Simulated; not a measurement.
# Pb2, r2SCAN: a self-consistent calculation at fixed positions

Program: an electronic-structure code (development build), plane waves with its own PAW datasets. The system is an isolated atom, molecule or cluster in a periodic box.

## Input

Lengths are in Å, energies in eV and positions fractional. Keys for the starting density, mixing and convergence are left out.

```yaml
crystal:
  lattice:
    - [11.580777, 0.0, 0.0]
    - [0.0, 14.26041, 0.0]
    - [0.0, 0.0, 12.337386]
  atoms:
    - { symbol: Pb, position: [0.333197, 0.526996, 0.195415] }
    - { symbol: Pb, position: [0.314964, 0.692552, 0.10771] }
kpoints:
  mp_grid: { grid: [1, 1, 1], shift: [0.0, 0.0, 0.0] }
magnetization:
  spin_polarized: false
scf:
  occupations: { method: methfessel_paxton, width: 0.124 }
  lower_state_search: "off"
hamiltonian:
  pseudopotentials: { kind: paw }
  xc: r2scan
basis:
  ecutwfc: 500
```

## Result

- Free energy: -23837.2619 eV per cell, -11918.6309 eV per atom (its zero depends on the PAW datasets)
- Energy extrapolated to zero smearing: -23837.2390 eV per cell
- Valence electrons: 28
- k-points at the start of the run: 1
- Spin: not polarised

Electrons near each atom are the smooth valence density's integral over a sphere (radii in Å: Pb 1.40). The spheres may overlap, only waves up to 11 Å⁻¹ are summed, and the values aren't ionic charges.

| Atom | Electrons |
|---|---|
| Pb 1 | 12.02 |
| Pb 2 | 12.02 |

Long-wave Fourier components of the smooth valence density, as its integral over the cell times exp(-iG·r), in electrons:

| h k l | d, Å | Re | Im |
|---|---|---|---|
| 0 1 0 | 14.260 | -18.1 | 14.9 |
| 0 0 1 | 12.337 | 14.9 | -21.0 |
| 1 0 0 | 11.581 | -11.9 | -23.7 |
| 0 1 1 | 9.330 | 1.79 | 25.0 |
| 0 1 -1 | 9.330 | -17.5 | -4.70 |
| 1 1 0 | 8.990 | 21.1 | 9.29 |
| 1 -1 0 | 8.990 | -4.79 | 21.0 |
| 1 0 1 | 8.444 | -23.8 | -3.67 |
| 1 0 -1 | 8.444 | 11.6 | -21.9 |
| 1 1 1 | 7.266 | 20.8 | -12.4 |
| 1 1 -1 | 7.266 | 3.67 | 17.8 |
| 1 -1 1 | 7.266 | 10.8 | 12.1 |
| 1 -1 -1 | 7.266 | -21.7 | 9.04 |
| 0 2 0 | 7.130 | 2.36 | -12.2 |

This state isn't known to be the ground state.
